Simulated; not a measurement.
# Ni8B2Nd2, RPBE: a self-consistent calculation at fixed positions

Program: an electronic-structure code (development build), plane waves with its own PAW datasets. The cell is strained, with displaced atoms. It was generated, and needn't be a real material.

## Input

Lengths are in Å, energies in eV and positions fractional. Keys for the starting density, mixing and convergence are left out.

```yaml
crystal:
  lattice:
    - [5.054953, 0.02005, 0.044836]
    - [-2.510113, 4.372678, -0.012593]
    - [0.061711, 0.015615, 6.991966]
  atoms:
    - { symbol: Ni, position: [0.32332, 0.664869, 0.981988] }
    - { symbol: Ni, position: [0.649995, 0.327136, 0.999593] }
    - { symbol: B, position: [0.32831, 0.646553, 0.506463] }
    - { symbol: B, position: [0.669298, 0.355229, 0.487492] }
    - { symbol: Nd, position: [0.033854, 0.008877, 0.503229] }
    - { symbol: Nd, position: [0.00511, 0.993296, 0.995358] }
    - { symbol: Ni, position: [0.497387, 0.991936, 0.283837] }
    - { symbol: Ni, position: [0.498824, 0.482786, 0.295133] }
    - { symbol: Ni, position: [0.028007, 0.491573, 0.290657] }
    - { symbol: Ni, position: [0.012391, 0.51773, 0.71874] }
    - { symbol: Ni, position: [0.505204, 0.502017, 0.71627] }
    - { symbol: Ni, position: [0.495847, 0.008364, 0.726572] }
kpoints:
  mp_grid: { grid: [4, 4, 3], shift: [0.0, 0.5, 0.0] }
magnetization:
  spin_polarized: false
scf:
  occupations: { method: fermi_dirac }
  lower_state_search: "off"
hamiltonian:
  pseudopotentials: { kind: paw }
  xc: rpbe
basis:
  ecutwfc: 420
```

## Result

- Free energy: -61755.5361 eV per cell, -5146.2947 eV per atom (its zero depends on the PAW datasets)
- Energy extrapolated to zero smearing: -61754.9105 eV per cell
- Valence electrons: 178
- k-points at the start of the run: 24
- Spin: not polarised

Electrons near each atom are the smooth valence density's integral over a sphere (radii in Å: Ni 1.38, B 1.15, Nd 1.40). The spheres may overlap, only waves up to 11 Å⁻¹ are summed, and the values aren't ionic charges.

| Atom | Electrons |
|---|---|
| Ni 1 | 17.82 |
| Ni 2 | 17.73 |
| B 3 | 3.01 |
| B 4 | 3.02 |
| Nd 5 | 11.67 |
| Nd 6 | 11.62 |
| Ni 7 | 17.93 |
| Ni 8 | 18.16 |
| Ni 9 | 18.02 |
| Ni 10 | 18.07 |
| Ni 11 | 18.09 |
| Ni 12 | 17.96 |

Long-wave Fourier components of the smooth valence density, as the integral over the cell of the density times exp(-iG·r), in electrons:

| h k l | d, Å | Re | Im |
|---|---|---|---|
| 0 0 1 | 6.991 | 6.69 | 3.18 |
| 1 0 0 | 4.394 | -31.0 | -7.96 |
| 0 1 0 | 4.383 | -30.0 | -1.12 |
| 1 -1 0 | 4.364 | -29.2 | -2.70 |
| 1 0 1 | 3.750 | -7.54 | 0.87 |
| 1 -1 1 | 3.724 | -5.78 | -1.31 |
| 0 1 1 | 3.721 | -7.88 | -0.13 |
| 0 1 -1 | 3.706 | 0.53 | 1.31 |
| 1 0 -1 | 3.691 | -7.30 | 1.60 |
| 1 -1 -1 | 3.680 | -11.2 | 0.41 |
| 0 0 2 | 3.495 | -31.0 | 8.82 |
| 1 0 2 | 2.759 | 24.3 | -2.36 |
| 1 -1 2 | 2.746 | 18.8 | -5.40 |
| 0 1 2 | 2.739 | 18.3 | -3.21 |

This state isn't known to be the ground state. Spin polarisation was switched off, and a magnetic state may lie much lower.
